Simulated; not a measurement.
# Ru2CeGa3, r2SCAN +U: a self-consistent calculation at fixed positions

Program: an electronic-structure code (development build), plane waves with its own PAW datasets. The cell is a known structure type with other elements put in, at an estimated volume. It was generated, and needn't be a real material.

## Input

Lengths are in Å, energies in eV and positions fractional. Keys for the starting density, mixing and convergence are left out.

```yaml
crystal:
  lattice:
    - [5.325035, 0.0, 0.0]
    - [-2.662518, 4.611619, 0.0]
    - [0.0, 0.0, 4.197468]
  atoms:
    - { symbol: Ru, position: [0.3333, 0.6667, 0.0] }
    - { symbol: Ru, position: [0.6666, 0.3333, 0.0] }
    - { symbol: Ce, position: [0.0, 0.0, 0.0] }
    - { symbol: Ga, position: [0.5, 0.0, 0.5] }
    - { symbol: Ga, position: [0.5, 0.5, 0.5] }
    - { symbol: Ga, position: [0.0, 0.5, 0.5] }
kpoints:
  mp_grid: { grid: [4, 4, 4], shift: [0.0, 0.0, 0.5] }
magnetization:
  spin_polarized: false
scf:
  occupations: { method: fermi_dirac }
hamiltonian:
  pseudopotentials: { kind: paw }
  xc: r2scan
  hubbard: { projectors: atomic, sites: [{ species: Ce, l: f, u_eff: 3.52 }] }
basis:
  ecutwfc: 500
```

## Result

- Free energy: -29743.2155 eV per cell, -4957.2026 eV per atom (its zero depends on the PAW datasets)
- Energy extrapolated to zero smearing: -29743.1362 eV per cell
- Valence electrons: 83
- k-points at the start of the run: 32 (the crystal's symmetry wasn't imposed)
- Spin: not polarised

Electrons near each atom are the smooth valence density's integral over a sphere (radii in Å: Ru 1.40, Ce 1.40, Ga 1.40). The spheres may overlap, only waves up to 11 Å⁻¹ are summed, and the values aren't ionic charges.

| Atom | Electrons |
|---|---|
| Ru 1 | 15.29 |
| Ru 2 | 15.29 |
| Ce 3 | 9.25 |
| Ga 4 | 12.39 |
| Ga 5 | 12.39 |
| Ga 6 | 12.39 |

Eigenvalues of the Hubbard occupation matrices (for one spin):

- Ce 3 4f: 0.02 0.02 0.02 0.02 0.03 0.03 0.34

Long-wave Fourier components of the smooth valence density, as its integral over the cell times exp(-iG·r), in electrons:

| h k l | d, Å | Re | Im |
|---|---|---|---|
| 0 1 0 | 4.612 | -16.1 | 0.00 |
| 1 -1 0 | 4.612 | -16.1 | 0.00 |
| 1 0 0 | 4.612 | -16.1 | 0.00 |
| 0 1 1 | 3.104 | 4.06 | 0.00 |
| 0 1 -1 | 3.104 | 4.06 | 0.00 |
| 1 -1 1 | 3.104 | 4.06 | 0.00 |
| 1 -1 -1 | 3.104 | 4.05 | 0.00 |
| 1 0 1 | 3.104 | 4.05 | 0.00 |
| 1 0 -1 | 3.104 | 4.06 | 0.00 |
| 1 -2 0 | 2.663 | 12.1 | 0.01 |
| 1 1 0 | 2.663 | 12.1 | 0.01 |
| 2 -1 0 | 2.663 | 12.1 | 0.01 |
| 0 2 0 | 2.306 | 18.3 | 0.00 |
| 2 -2 0 | 2.306 | 18.3 | 0.00 |

This state isn't known to be the ground state.
